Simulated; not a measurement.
# Se2SbRu2, PBE with spin-orbit coupling: a self-consistent calculation at fixed positions

Program: an electronic-structure code (development build), plane waves with its own PAW datasets. The cell is a known structure type with other elements put in, then strained and with its atoms displaced. It was generated, and needn't be a real material.

## Input

Lengths are in Å, energies in eV and positions fractional. Keys for the starting density, mixing and convergence are left out.

```yaml
crystal:
  lattice:
    - [0.136815, 3.824895, 0.084533]
    - [3.840655, 0.136815, -0.104239]
    - [2.168539, 1.835041, -7.035546]
  atoms:
    - { symbol: Se, position: [0.374162, 0.409926, 0.256667] }
    - { symbol: Se, position: [0.680772, 0.62837, 0.690435] }
    - { symbol: Sb, position: [0.971626, 0.987208, 0.000774] }
    - { symbol: Ru, position: [0.696067, 0.249459, 0.532118] }
    - { symbol: Ru, position: [0.265695, 0.719115, 0.511605] }
kpoints:
  mp_grid: { grid: [5, 5, 3], shift: [0.5, 0.5, 0.5] }
magnetization:
  noncollinear: true
  spin_orbit: true
scf:
  occupations: { method: fermi_dirac }
hamiltonian:
  pseudopotentials: { kind: paw_fr }
  xc: pbe
basis:
  ecutwfc: 420
```

## Result

- Free energy: -29183.0141 eV per cell, -5836.6028 eV per atom (its zero depends on the PAW datasets)
- Energy extrapolated to zero smearing: -29182.9444 eV per cell
- Valence electrons: 79
- k-points at the start of the run: 38
- Spin: spinor wavefunctions, with every site's spin moment under 0.01 μB

Electrons near each atom are the smooth valence density's integral over a sphere (radii in Å: Se 1.40, Sb 1.40, Ru 1.40). The spheres may overlap, only waves up to 11 Å⁻¹ are summed, and the values aren't ionic charges.

| Atom | Electrons |
|---|---|
| Se 1 | 15.00 |
| Se 2 | 16.01 |
| Sb 3 | 12.84 |
| Ru 4 | 15.71 |
| Ru 5 | 15.61 |

Long-wave Fourier components of the smooth valence density, as its integral over the cell times exp(-iG·r), in electrons:

| h k l | d, Å | Re | Im |
|---|---|---|---|
| 0 0 1 | 7.013 | -21.3 | 2.89 |
| 0 1 1 | 3.747 | 2.71 | 0.14 |
| 1 0 0 | 3.724 | -8.54 | 3.61 |
| 0 1 0 | 3.643 | -10.6 | 2.81 |
| 1 0 1 | 3.639 | -3.09 | 1.78 |
| 0 0 2 | 3.506 | 10.3 | -13.1 |
| 0 1 2 | 3.046 | 25.1 | 5.83 |
| 1 0 -1 | 3.024 | 32.9 | -3.62 |
| 1 0 2 | 2.892 | 24.5 | 4.57 |
| 0 1 -1 | 2.885 | 24.9 | -3.76 |
| 1 1 1 | 2.807 | 10.3 | -1.98 |
| 1 1 2 | 2.612 | 17.8 | 0.74 |
| 1 -1 0 | 2.609 | 10.6 | -0.60 |
| 1 1 0 | 2.600 | 22.2 | 5.99 |

This state isn't known to be the ground state.
